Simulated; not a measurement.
# Ni2P2, r2SCAN: a self-consistent calculation at fixed positions

Program: an electronic-structure code (development build), plane waves with its own PAW datasets. The cell is a known structure type with other elements put in, at an estimated volume. It was generated, and needn't be a real material.

## Input

Lengths are in Å, energies in eV and positions fractional. Keys for the starting density, mixing and convergence are left out.

```yaml
crystal:
  lattice:
    - [2.61795036, 2.61795036, 0.0]
    - [-2.61795036, 2.61795036, 0.0]
    - [0.0, 0.0, 5.23590073]
  atoms:
    - { symbol: Ni, position: [0.0, 0.0, 0.0], spin: 3.0 }
    - { symbol: Ni, position: [0.5, 0.5, 0.5], spin: 3.0 }
    - { symbol: P, position: [0.5, 0.0, 0.25] }
    - { symbol: P, position: [0.0, 0.5, 0.75] }
kpoints:
  mp_grid: { grid: [5, 5, 4], shift: [0.5, 0.5, 0.0] }
magnetization:
  spin_polarized: true
scf:
  occupations: { method: fermi_dirac, width: 0.0591 }
hamiltonian:
  pseudopotentials: { kind: paw }
  xc: r2scan
basis:
  ecutwfc: 500
```

## Result

- Free energy: -13209.0889 eV per cell, -3302.2722 eV per atom (its zero depends on the PAW datasets)
- Energy extrapolated to zero smearing: -13209.0763 eV per cell
- Valence electrons: 46
- k-points at the start of the run: 18
- Spin: collinear, with every site's spin moment under 0.01 μB

Electrons near each atom are the smooth valence density's integral over a sphere (radii in Å: Ni 1.38, P 1.39). The spheres may overlap, only waves up to 11 Å⁻¹ are summed, and the values aren't ionic charges.

| Atom | Electrons |
|---|---|
| Ni 1 | 17.93 |
| Ni 2 | 17.93 |
| P 3 | 4.55 |
| P 4 | 4.55 |

Long-wave Fourier components of the smooth valence density, as its integral over the cell times exp(-iG·r), in electrons:

| h k l | d, Å | Re | Im |
|---|---|---|---|
| 0 1 1 | 3.023 | 27.2 | -3.47 |
| 0 1 -1 | 3.023 | 27.2 | 3.47 |
| 1 0 1 | 3.023 | 27.2 | 3.47 |
| 1 0 -1 | 3.023 | 27.2 | -3.47 |
| 0 0 2 | 2.618 | 22.9 | 0.00 |
| 1 1 0 | 2.618 | 22.9 | 0.00 |
| 1 -1 0 | 2.618 | 22.9 | 0.00 |
| 1 1 2 | 1.851 | 19.8 | 0.00 |
| 1 1 -2 | 1.851 | 19.8 | 0.00 |
| 1 -1 2 | 1.851 | 19.8 | 0.00 |
| 1 -1 -2 | 1.851 | 19.8 | 0.00 |
| 0 2 0 | 1.851 | 19.8 | 0.00 |
| 2 0 0 | 1.851 | 19.8 | 0.00 |
| 0 1 3 | 1.579 | 16.6 | -0.36 |

This state isn't known to be the ground state.
